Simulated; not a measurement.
# Sn2HgS4, PBE: a self-consistent calculation at fixed positions

Program: an electronic-structure code (development build), plane waves with its own PAW datasets. The cell is a known structure type with other elements put in, then strained and with its atoms displaced. It was generated, and needn't be a real material.

## Input

Lengths are in Å, energies in eV and positions fractional. Keys for the starting density, mixing and convergence are left out.

```yaml
crystal:
  lattice:
    - [0.025455, 5.907731, -0.051034]
    - [5.927874, 0.025455, 0.165838]
    - [2.826857, 3.012694, -4.996141]
  atoms:
    - { symbol: Sn, position: [0.521195, 0.509966, 0.95894] }
    - { symbol: Sn, position: [0.735264, 0.280975, 0.485342] }
    - { symbol: Hg, position: [0.970079, 0.027278, 0.996504] }
    - { symbol: S, position: [0.372067, 0.381608, 0.753298] }
    - { symbol: S, position: [0.58039, 0.107089, 0.279549] }
    - { symbol: S, position: [0.88089, 0.848933, 0.70902] }
    - { symbol: S, position: [0.09964, 0.540825, 0.279657] }
kpoints:
  mp_grid: { grid: [4, 4, 4], shift: [0.5, 0.0, 0.0] }
magnetization:
  spin_polarized: false
scf:
  occupations: { method: fermi_dirac }
  lower_state_search: "off"
hamiltonian:
  pseudopotentials: { kind: paw }
  xc: pbe
basis:
  ecutwfc: 420
```

## Result

- Free energy: -29468.1645 eV per cell, -4209.7378 eV per atom (its zero depends on the PAW datasets)
- Energy extrapolated to zero smearing: -29468.0945 eV per cell
- Valence electrons: 72
- k-points at the start of the run: 32
- Spin: not polarised

Electrons near each atom are the smooth valence density's integral over a sphere (radii in Å: Sn 1.40, Hg 1.40, S 1.32). The spheres may overlap, only waves up to 11 Å⁻¹ are summed, and the values aren't ionic charges.

| Atom | Electrons |
|---|---|
| Sn 1 | 12.54 |
| Sn 2 | 12.66 |
| Hg 3 | 18.65 |
| S 4 | 5.59 |
| S 5 | 5.39 |
| S 6 | 5.33 |
| S 7 | 5.60 |

Long-wave Fourier components of the smooth valence density, as its integral over the cell times exp(-iG·r), in electrons:

| h k l | d, Å | Re | Im |
|---|---|---|---|
| 0 1 0 | 5.240 | 1.67 | -14.2 |
| 1 0 1 | 5.139 | 6.26 | -9.25 |
| 1 0 0 | 5.058 | 4.33 | 14.9 |
| 0 0 1 | 5.047 | 13.5 | 2.21 |
| 0 1 1 | 4.983 | 3.97 | 5.71 |
| 1 1 1 | 4.201 | 15.1 | 2.75 |
| 1 -1 0 | 4.162 | 15.0 | 2.02 |
| 1 -1 1 | 3.299 | 30.6 | 21.6 |
| 1 1 0 | 3.274 | 27.1 | 8.88 |
| 1 1 2 | 3.185 | 32.1 | -6.77 |
| 1 -1 -1 | 3.130 | 27.9 | -7.69 |
| 0 1 -1 | 3.000 | 7.86 | 7.41 |
| 0 2 1 | 2.960 | 18.5 | -8.38 |
| 2 0 1 | 2.953 | 17.1 | 5.09 |

This state isn't known to be the ground state.
